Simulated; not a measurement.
# Si2Ni2HoYb2B4, PBE: a self-consistent calculation at fixed positions

Program: an electronic-structure code (development build), plane waves with its own PAW datasets. The cell is a stack of two films. It was generated, and needn't be a real material.

## Input

Lengths are in Å, energies in eV and positions fractional. Keys for the starting density, mixing and convergence are left out.

```yaml
crystal:
  lattice:
    - [4.480607, -0.02854, 0.01928]
    - [0.572413, -3.517221, -0.006572]
    - [0.042386, 0.024711, 9.617682]
  atoms:
    - { symbol: Si, position: [0.507501, 0.247593, 0.30671], spin: 0.0 }
    - { symbol: Si, position: [0.468417, 0.254614, 0.061183], spin: 0.0 }
    - { symbol: Ni, position: [0.491173, 0.741365, 0.438924], spin: 2.0 }
    - { symbol: Ni, position: [0.014125, 0.225276, 0.427509], spin: 2.0 }
    - { symbol: Ho, position: [0.944941, 0.739269, 0.187005], spin: 4.0 }
    - { symbol: Yb, position: [0.721435, 0.414932, 0.637892], spin: 1.0 }
    - { symbol: Yb, position: [0.166904, 0.837582, 0.848214], spin: 1.0 }
    - { symbol: B, position: [0.207958, 0.779825, 0.591594], spin: 0.0 }
    - { symbol: B, position: [0.589885, 0.133705, 0.832778], spin: 0.0 }
    - { symbol: B, position: [0.27594, 0.225563, 0.702467], spin: 0.0 }
    - { symbol: B, position: [0.675645, 0.599727, 0.892963], spin: 0.0 }
kpoints:
  mp_grid: { grid: [4, 5, 2], shift: [0.5, 0.5, 0.0] }
magnetization:
  spin_polarized: true
scf:
  occupations: { method: fermi_dirac }
hamiltonian:
  pseudopotentials: { kind: paw }
  xc: pbe
basis:
  ecutwfc: 420
```

## Result

- Free energy: -52481.7456 eV per cell, -4771.0678 eV per atom (its zero depends on the PAW datasets)
- Energy extrapolated to zero smearing: -52481.5636 eV per cell
- Valence electrons: 125
- k-points at the start of the run: 20
- Spin: collinear
- Total spin moment of the cell: about 3.6 μB

Electrons near each atom are the smooth valence density's integral over a sphere (radii in Å: Si 1.40, Ni 1.38, Ho 1.40, Yb 1.40, B 1.15). The spheres may overlap, only waves up to 11 Å⁻¹ are summed, and the values aren't ionic charges. The spin moments are the program's own, from other spheres that don't overlap.

| Atom | Electrons | Spin moment, μB |
|---|---|---|
| Si 1 | 3.86 | -0.01 |
| Si 2 | 3.42 | -0.01 |
| Ni 3 | 18.28 | 0.00 |
| Ni 4 | 17.69 | 0.00 |
| Ho 5 | 18.98 | 3.59 |
| Yb 6 | 22.61 | 0.00 |
| Yb 7 | 22.62 | 0.00 |
| B 8 | 2.86 | 0.00 |
| B 9 | 3.08 | 0.00 |
| B 10 | 3.04 | 0.00 |
| B 11 | 2.82 | 0.00 |

Long-wave Fourier components of the smooth valence density, as its integral over the cell times exp(-iG·r), in electrons:

| h k l | d, Å | Re | Im |
|---|---|---|---|
| 0 0 1 | 9.617 | -23.3 | 7.30 |
| 0 0 2 | 4.809 | -2.51 | 11.4 |
| 1 0 0 | 4.418 | 15.0 | 4.23 |
| 1 0 1 | 4.029 | 15.2 | -23.0 |
| 1 0 -1 | 4.000 | 6.85 | -4.84 |
| 0 1 0 | 3.514 | -5.32 | 17.7 |
| 0 1 -1 | 3.306 | 6.02 | 21.0 |
| 0 1 1 | 3.295 | 18.8 | 14.4 |
| 1 0 2 | 3.269 | 18.9 | -1.27 |
| 1 0 -2 | 3.238 | -43.4 | -3.18 |
| 0 0 3 | 3.206 | -22.6 | -6.56 |
| 1 1 0 | 3.005 | 23.6 | -25.5 |
| 1 1 1 | 2.870 | 7.80 | 60.6 |
| 1 1 -1 | 2.867 | -13.8 | 12.3 |

This state isn't known to be the ground state. An open f shell has many self-consistent states, and a run often ends in a higher one.
